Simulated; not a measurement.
# NiMn3N, r2SCANh: a self-consistent calculation at fixed positions

Program: an electronic-structure code (development build), plane waves with its own PAW datasets. The cell is strained, with displaced atoms. It was generated, and needn't be a real material.

## Input

Lengths are in Å, energies in eV and positions fractional. Keys for the starting density, mixing and convergence are left out.

```yaml
crystal:
  lattice:
    - [3.958629, -0.03693, -0.05374]
    - [-0.03693, 3.779652, -0.042017]
    - [-0.05374, -0.042017, 4.015991]
  atoms:
    - { symbol: Ni, position: [0.978501, 0.030035, 0.023776], spin: 2.0 }
    - { symbol: Mn, position: [0.987624, 0.49709, 0.503352], spin: 4.5 }
    - { symbol: Mn, position: [0.498039, 0.978771, 0.505933], spin: 4.5 }
    - { symbol: Mn, position: [0.508965, 0.497349, 0.992121], spin: 4.5 }
    - { symbol: "N", position: [0.516249, 0.488571, 0.482123] }
kpoints:
  mp_grid: { grid: [3, 3, 3], shift: [0, 0, 0] }
magnetization:
  spin_polarized: true
scf:
  occupations: { method: cold, width: 0.0349 }
hamiltonian:
  pseudopotentials: { kind: paw }
  xc: r2scanh
basis:
  ecutwfc: 500
```

## Result

The hybrid ran on the mesh above. Its free energy and density were then corrected to a 5×5×5 mesh, by adding the change that an r2SCAN run showed between the two meshes.

- Free energy: -17940.1892 eV per cell, -3588.0378 eV per atom (its zero depends on the PAW datasets)
- Valence electrons: 68
- k-points at the start of the run: 14
- Spin: collinear
- Total spin moment of the cell: about 12.2 μB

Electrons near each atom are the smooth valence density's integral over a sphere (radii in Å: Ni 1.38, Mn 1.40, N 1.02). The spheres may overlap, only waves up to 11 Å⁻¹ are summed, and the values aren't ionic charges. The spin moments are the program's own, from other spheres that don't overlap.

| Atom | Electrons | Spin moment, μB |
|---|---|---|
| Ni 1 | 17.51 | 1.03 |
| Mn 2 | 14.79 | 3.25 |
| Mn 3 | 15.00 | 3.18 |
| Mn 4 | 14.68 | 3.39 |
| N 5 | 5.29 | -0.09 |

Long-wave Fourier components of the smooth valence density, as the integral over the cell of the density times exp(-iG·r), in electrons:

| h k l | d, Å | Re | Im |
|---|---|---|---|
| 0 0 1 | 4.014 | -0.86 | -1.44 |
| 1 0 0 | 3.957 | -0.82 | 3.93 |
| 0 1 0 | 3.779 | -0.88 | -1.96 |
| 1 0 -1 | 2.857 | 5.91 | 3.58 |
| 0 1 -1 | 2.782 | 6.51 | -1.64 |
| 1 0 1 | 2.780 | 6.32 | -0.90 |
| 1 -1 0 | 2.760 | 5.67 | 3.48 |
| 0 1 1 | 2.722 | 5.57 | -5.33 |
| 1 1 0 | 2.706 | 6.40 | -3.55 |
| 1 1 -1 | 2.281 | 34.1 | 3.27 |
| 1 -1 -1 | 2.277 | 33.0 | 4.93 |
| 1 -1 1 | 2.271 | 34.0 | 0.95 |
| 1 1 1 | 2.209 | 33.2 | -0.87 |
| 0 0 2 | 2.007 | 34.6 | -2.71 |

This state isn't known to be the ground state. The atoms' spin moments are those before the correction to the finer mesh.
